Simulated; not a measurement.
# BaDyTiCoO5, a composed functional: a self-consistent calculation at fixed positions

Program: an electronic-structure code (development build), plane waves with its own PAW datasets. The cell is a crystal's, with a point defect. It was generated, and needn't be a real material.

## Input

Lengths are in Å, energies in eV and positions fractional. Keys for the starting density, mixing and convergence are left out.

```yaml
crystal:
  lattice:
    - [0.001899, 5.473198, -0.009783]
    - [3.550819, 0.00123, 0.006613]
    - [1.76622, 2.746928, -5.449683]
  atoms:
    - { symbol: Ba, position: [0.005346, 0.97074, 0.984777] }
    - { symbol: Dy, position: [0.707683, 0.234226, 0.581175], spin: 5.0 }
    - { symbol: Ti, position: [0.297733, 0.78095, 0.389732], spin: -1.0 }
    - { symbol: Co, position: [0.493791, 0.462235, 0.00451], spin: -3.0 }
    - { symbol: O, position: [0.51042, 0.990469, 0.988316] }
    - { symbol: O, position: [0.121021, 0.347159, 0.27904] }
    - { symbol: O, position: [0.60487, 0.331573, 0.30542] }
    - { symbol: O, position: [0.883, 0.655818, 0.707587] }
    - { symbol: O, position: [0.397369, 0.654632, 0.718227] }
kpoints:
  mp_grid: { grid: [4, 5, 4], shift: [0.5, 0.5, 0.0] }
magnetization:
  spin_polarized: true
scf:
  occupations: { method: fermi_dirac }
hamiltonian:
  pseudopotentials: { kind: paw }
  xc: { exchange: rpw86, correlation: pbe }
basis:
  ecutwfc: 420
```

## Result

- Free energy: -27222.8316 eV per cell, -3024.7591 eV per atom (its zero depends on the PAW datasets)
- Energy extrapolated to zero smearing: -27222.7165 eV per cell
- Valence electrons: 89
- k-points at the start of the run: 40
- Spin: collinear
- Total spin moment of the cell: about 2.5 μB

Electrons near each atom are the smooth valence density's integral over a sphere (radii in Å: Ba 1.40, Dy 1.40, Ti 1.40, Co 1.39, O 0.95). The spheres may overlap, only waves up to 11 Å⁻¹ are summed, and the values aren't ionic charges. The spin moments are the program's own, from other spheres that don't overlap.

| Atom | Electrons | Spin moment, μB |
|---|---|---|
| Ba 1 | 7.52 | 0.00 |
| Dy 2 | 18.34 | 4.71 |
| Ti 3 | 10.83 | -0.65 |
| Co 4 | 18.01 | -1.23 |
| O 5 | 5.93 | -0.02 |
| O 6 | 5.73 | -0.02 |
| O 7 | 5.74 | -0.03 |
| O 8 | 5.73 | 0.00 |
| O 9 | 5.72 | -0.01 |

Long-wave Fourier components of the smooth valence density, as its integral over the cell times exp(-iG·r), in electrons:

| h k l | d, Å | Re | Im |
|---|---|---|---|
| 0 0 1 | 5.448 | -0.13 | 2.70 |
| 1 0 1 | 4.898 | -21.8 | -7.74 |
| 1 0 0 | 4.884 | -21.7 | 6.09 |
| 0 1 0 | 3.380 | -11.6 | -8.04 |
| 0 1 1 | 3.372 | -8.03 | 4.60 |
| 1 0 2 | 3.031 | 1.51 | 5.53 |
| 1 0 -1 | 3.021 | 2.63 | -6.23 |
| 1 1 1 | 2.980 | -7.80 | 3.95 |
| 1 -1 0 | 2.978 | -8.05 | -3.92 |
| 2 0 1 | 2.737 | 20.5 | 1.91 |
| 0 0 2 | 2.724 | 11.5 | -2.52 |
| 1 -1 1 | 2.619 | 25.9 | -1.69 |
| 1 1 0 | 2.616 | 25.6 | 5.02 |
| 1 1 2 | 2.613 | 22.7 | 2.36 |

This state isn't known to be the ground state. An open f shell has many self-consistent states, and a run often ends in a higher one.
